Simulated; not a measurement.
# Ga2Rb4Au7, r2SCAN: a self-consistent calculation at fixed positions

Program: an electronic-structure code (development build), plane waves with its own PAW datasets. The cell is a known structure type with other elements put in, then strained and with its atoms displaced. It was generated, and needn't be a real material.

## Input

Lengths are in Å, energies in eV and positions fractional. Keys for the starting density, mixing and convergence are left out.

```yaml
crystal:
  lattice:
    - [6.50486, 0.156941, -0.027357]
    - [-3.116515, 5.485119, 0.003547]
    - [-3.24613, 1.75938, 10.342976]
  atoms:
    - { symbol: Ga, position: [0.472892, 0.551211, 0.347192] }
    - { symbol: Ga, position: [0.578016, 0.470599, 0.64869] }
    - { symbol: Rb, position: [0.822843, 0.184842, 0.430943] }
    - { symbol: Rb, position: [0.186877, 0.817287, 0.52932] }
    - { symbol: Au, position: [0.973278, 0.979476, 0.012451] }
    - { symbol: Au, position: [0.765527, 0.185259, 0.764786] }
    - { symbol: Au, position: [0.811102, 0.834806, 0.737419] }
    - { symbol: Au, position: [0.172345, 0.169733, 0.782081] }
    - { symbol: Au, position: [0.23087, 0.8292, 0.250475] }
    - { symbol: Au, position: [0.839157, 0.810569, 0.209435] }
    - { symbol: Au, position: [0.21351, 0.166591, 0.264445] }
    - { symbol: Rb, position: [0.720328, 0.364165, 0.021245] }
    - { symbol: Rb, position: [0.373687, 0.721161, 0.943546] }
kpoints:
  mp_grid: { grid: [3, 4, 2], shift: [0.5, 0.5, 0.0] }
magnetization:
  spin_polarized: false
scf:
  occupations: { method: fermi_dirac }
  lower_state_search: "off"
hamiltonian:
  pseudopotentials: { kind: paw }
  xc: r2scan
basis:
  ecutwfc: 500
```

## Result

- Free energy: -112836.3566 eV per cell, -8679.7197 eV per atom (its zero depends on the PAW datasets)
- Energy extrapolated to zero smearing: -112836.3215 eV per cell
- Valence electrons: 195
- k-points at the start of the run: 12
- Spin: not polarised

Electrons near each atom are the smooth valence density's integral over a sphere (radii in Å: Ga 1.40, Rb 1.40, Au 1.40). The spheres may overlap, only waves up to 11 Å⁻¹ are summed, and the values aren't ionic charges.

| Atom | Electrons |
|---|---|
| Ga 1 | 11.92 |
| Ga 2 | 12.03 |
| Rb 3 | 7.46 |
| Rb 4 | 7.48 |
| Au 5 | 18.03 |
| Au 6 | 18.02 |
| Au 7 | 18.22 |
| Au 8 | 18.03 |
| Au 9 | 18.33 |
| Au 10 | 18.30 |
| Au 11 | 18.34 |
| Rb 12 | 7.46 |
| Rb 13 | 7.46 |

Long-wave Fourier components of the smooth valence density, as its integral over the cell times exp(-iG·r), in electrons:

| h k l | d, Å | Re | Im |
|---|---|---|---|
| 0 0 1 | 10.332 | 10.6 | -1.62 |
| 1 0 0 | 5.629 | 24.1 | 6.59 |
| 0 1 0 | 5.474 | 38.5 | 5.29 |
| 1 -1 -1 | 5.416 | 25.3 | 4.18 |
| 1 0 -1 | 5.392 | 55.6 | 6.98 |
| 0 1 1 | 5.227 | 48.1 | 0.49 |
| 1 -1 0 | 5.171 | 54.1 | -7.60 |
| 0 0 2 | 5.166 | -61.8 | 4.47 |
| 1 0 1 | 4.590 | -13.5 | 4.20 |
| 0 1 -1 | 4.524 | -6.59 | 2.68 |
| 1 -1 -2 | 4.494 | -11.9 | 13.0 |
| 1 0 -2 | 4.227 | -23.3 | 9.73 |
| 0 1 2 | 4.132 | -3.53 | 4.04 |
| 1 -1 1 | 4.102 | -6.32 | 0.01 |

This state isn't known to be the ground state.
